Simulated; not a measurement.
# Ba2Ti2O6, PBE +U: a self-consistent calculation at fixed positions

Program: an electronic-structure code (development build), plane waves with its own PAW datasets. The cell matches entry 9014492 of the Crystallography Open Database, at 1.008 times its volume per atom.

## Input

Lengths are in Å, energies in eV and positions fractional. Keys for the starting density, mixing and convergence are left out.

```yaml
crystal:
  lattice:
    - [-3.99279671, 0.0, 0.0]
    - [0.0, -5.68874282, 5.70889327]
    - [0.0, 2.84437141, 2.85444664]
  atoms:
    - { symbol: Ba, position: [0.0, 0.0, 0.0] }
    - { symbol: Ba, position: [0.0, 0.5, 0.0] }
    - { symbol: Ti, position: [0.5, 0.2585, 0.517] }
    - { symbol: Ti, position: [0.5, 0.7585, 0.517] }
    - { symbol: O, position: [0.0, 0.2445, 0.489] }
    - { symbol: O, position: [0.0, 0.7445, 0.489] }
    - { symbol: O, position: [0.5, 0.496165, 0.50453] }
    - { symbol: O, position: [0.5, 0.996165, 0.50453] }
    - { symbol: O, position: [0.5, 0.252265, 0.99233] }
    - { symbol: O, position: [0.5, 0.752265, 0.99233] }
kpoints:
  mp_grid: { grid: [5, 3, 5], shift: [0.0, 0.5, 0.0] }
magnetization:
  spin_polarized: true
scf:
  occupations: { method: fermi_dirac }
hamiltonian:
  pseudopotentials: { kind: paw }
  xc: pbe
  hubbard:
    projectors: all-electron-ortho-atomic
    sites: [{ species: Ti, l: d, u: 6.18, j: 0.73 }]
basis:
  ecutwfc: 420
```

## Result

- Free energy: -20309.7720 eV per cell, -2030.9772 eV per atom (its zero depends on the PAW datasets)
- Energy extrapolated to zero smearing: -20309.7720 eV per cell
- Valence electrons: 80
- k-points at the start of the run: 24
- Spin: collinear, with every site's spin moment under 0.01 μB

Electrons near each atom are the smooth valence density's integral over a sphere (radii in Å: Ba 1.40, Ti 1.40, O 0.95). The spheres may overlap, only waves up to 11 Å⁻¹ are summed, and the values aren't ionic charges.

| Atom | Electrons |
|---|---|
| Ba 1 | 7.45 |
| Ba 2 | 7.45 |
| Ti 3 | 11.58 |
| Ti 4 | 11.58 |
| O 5 | 5.73 |
| O 6 | 5.73 |
| O 7 | 5.73 |
| O 8 | 5.73 |
| O 9 | 5.73 |
| O 10 | 5.73 |

Long-wave Fourier components of the smooth valence density, as its integral over the cell times exp(-iG·r), in electrons:

| h k l | d, Å | Re | Im |
|---|---|---|---|
| 0 0 1 | 4.030 | -16.8 | 1.94 |
| 0 2 0 | 4.030 | -16.8 | 1.94 |
| 1 0 0 | 3.993 | -16.9 | 0.00 |
| 0 2 1 | 2.854 | 10.6 | -2.09 |
| 0 2 -1 | 2.844 | 11.0 | 0.00 |
| 1 0 1 | 2.836 | 10.8 | -2.76 |
| 1 0 -1 | 2.836 | 10.8 | 2.76 |
| 1 2 0 | 2.836 | 10.8 | -2.76 |
| 1 -2 0 | 2.836 | 10.8 | 2.76 |
| 1 2 1 | 2.322 | 14.6 | 3.76 |
| 1 -2 -1 | 2.322 | 14.6 | -3.76 |
| 1 2 -1 | 2.317 | 14.3 | 0.00 |
| 1 -2 1 | 2.317 | 14.3 | 0.00 |
| 0 0 2 | 2.015 | 29.7 | -0.90 |

This state isn't known to be the ground state.
